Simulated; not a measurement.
# Ta2Cu2N2Se2, PBE with spin-orbit coupling: a self-consistent calculation at fixed positions

Program: an electronic-structure code (development build), plane waves with its own PAW datasets. The cell is a known structure type with other elements put in, at an estimated volume. It was generated, and needn't be a real material.

## Input

Lengths are in Å, energies in eV and positions fractional. Keys for the starting density, mixing and convergence are left out.

```yaml
crystal:
  lattice:
    - [3.785774, 0.0, 0.0]
    - [0.0, 3.785774, 0.0]
    - [0.0, 0.0, 8.221774]
  atoms:
    - { symbol: Ta, position: [0.75, 0.25, 0.0] }
    - { symbol: Ta, position: [0.25, 0.75, 0.0] }
    - { symbol: Cu, position: [0.75, 0.25, 0.5], spin: 1, spin_axis: [0.0, 0.0, 1.0] }
    - { symbol: Cu, position: [0.25, 0.75, 0.5], spin: 1, spin_axis: [0.0, 0.0, 1.0] }
    - { symbol: "N", position: [0.25, 0.25, 0.16395] }
    - { symbol: "N", position: [0.75, 0.75, 0.83605] }
    - { symbol: Se, position: [0.25, 0.25, 0.67113] }
    - { symbol: Se, position: [0.75, 0.75, 0.32887] }
kpoints:
  mp_grid: { grid: [5, 5, 3], shift: [0.5, 0.5, 0.0] }
magnetization:
  noncollinear: true
  spin_orbit: true
scf:
  occupations: { method: fermi_dirac }
hamiltonian:
  pseudopotentials: { kind: paw_fr }
  xc: pbe
basis:
  ecutwfc: 420
```

## Result

- Free energy: -44864.5909 eV per cell, -5608.0739 eV per atom (its zero depends on the PAW datasets)
- Energy extrapolated to zero smearing: -44864.4984 eV per cell
- Valence electrons: 106
- k-points at the start of the run: 12
- Spin: spinor wavefunctions, with every site's spin moment under 0.01 μB

Electrons near each atom are the smooth valence density's integral over a sphere (radii in Å: Ta 1.40, Cu 1.40, N 1.02, Se 1.40). The spheres may overlap, only waves up to 11 Å⁻¹ are summed, and the values aren't ionic charges.

| Atom | Electrons |
|---|---|
| Ta 1 | 11.43 |
| Ta 2 | 11.43 |
| Cu 3 | 18.96 |
| Cu 4 | 18.96 |
| N 5 | 4.68 |
| N 6 | 4.68 |
| Se 7 | 15.19 |
| Se 8 | 15.19 |

Long-wave Fourier components of the smooth valence density, as its integral over the cell times exp(-iG·r), in electrons:

| h k l | d, Å | Re | Im |
|---|---|---|---|
| 0 0 1 | 8.222 | -22.5 | 0.00 |
| 0 0 2 | 4.111 | 32.2 | 0.00 |
| 0 1 1 | 3.439 | 14.2 | 0.00 |
| 0 1 -1 | 3.439 | -14.2 | 0.00 |
| 1 0 1 | 3.439 | 14.2 | 0.00 |
| 1 0 -1 | 3.439 | -14.2 | 0.00 |
| 0 1 2 | 2.785 | -22.9 | 0.00 |
| 0 1 -2 | 2.785 | 22.9 | 0.00 |
| 1 0 2 | 2.785 | -22.9 | 0.00 |
| 1 0 -2 | 2.785 | 22.9 | 0.00 |
| 0 0 3 | 2.741 | -1.53 | 0.00 |
| 1 1 0 | 2.677 | 12.5 | 0.00 |
| 1 -1 0 | 2.677 | -12.5 | 0.00 |
| 1 1 1 | 2.545 | -10.1 | 0.00 |

This state isn't known to be the ground state.
